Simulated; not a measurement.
# TaF3, PBEsol: a self-consistent calculation at fixed positions

Program: an electronic-structure code (development build), plane waves with its own PAW datasets. The cell is strained, with displaced atoms. It was generated, and needn't be a real material.

## Input

Lengths are in Å, energies in eV and positions fractional. Keys for the starting density, mixing and convergence are left out.

```yaml
crystal:
  lattice:
    - [3.939638, -0.071545, 0.005577]
    - [-0.071545, 3.938294, -0.055721]
    - [0.005577, -0.055721, 3.92302]
  atoms:
    - { symbol: Ta, position: [0.027096, 0.996206, 0.989666] }
    - { symbol: F, position: [0.457484, 0.007347, 0.946429] }
    - { symbol: F, position: [0.005986, 0.494914, 0.032009] }
    - { symbol: F, position: [0.101352, 0.961413, 0.531148] }
kpoints:
  mp_grid: { grid: [5, 5, 5], shift: [0.0, 0.0, 0.5] }
magnetization:
  spin_polarized: false
scf:
  occupations: { method: fermi_dirac }
  lower_state_search: "off"
hamiltonian:
  pseudopotentials: { kind: paw }
  xc: pbesol
basis:
  ecutwfc: 420
```

## Result

- Free energy: -12206.6550 eV per cell, -3051.6638 eV per atom (its zero depends on the PAW datasets)
- Energy extrapolated to zero smearing: -12206.5982 eV per cell
- Valence electrons: 34
- k-points at the start of the run: 63
- Spin: not polarised

Electrons near each atom are the smooth valence density's integral over a sphere (radii in Å: Ta 1.40, F 0.96). The spheres may overlap, only waves up to 11 Å⁻¹ are summed, and the values aren't ionic charges.

| Atom | Electrons |
|---|---|
| Ta 1 | 12.64 |
| F 2 | 6.93 |
| F 3 | 6.80 |
| F 4 | 6.85 |

Long-wave Fourier components of the smooth valence density, as its integral over the cell times exp(-iG·r), in electrons:

| h k l | d, Å | Re | Im |
|---|---|---|---|
| 1 0 0 | 3.938 | 13.4 | -6.83 |
| 0 1 0 | 3.935 | 14.3 | 1.19 |
| 0 0 1 | 3.922 | 14.0 | 2.51 |
| 1 -1 0 | 2.835 | -0.81 | -6.54 |
| 0 1 -1 | 2.818 | 1.14 | -5.68 |
| 1 0 1 | 2.782 | 3.23 | -0.96 |
| 1 0 -1 | 2.776 | 1.17 | 1.98 |
| 0 1 1 | 2.739 | 0.59 | 2.64 |
| 1 1 0 | 2.734 | 0.42 | -3.97 |
| 1 -1 1 | 2.322 | -5.57 | 1.87 |
| 1 -1 -1 | 2.274 | -8.04 | 1.14 |
| 1 1 -1 | 2.262 | -8.83 | -0.47 |
| 1 1 1 | 2.224 | -7.38 | 0.66 |
| 2 0 0 | 1.969 | 11.7 | -3.14 |

This state isn't known to be the ground state.
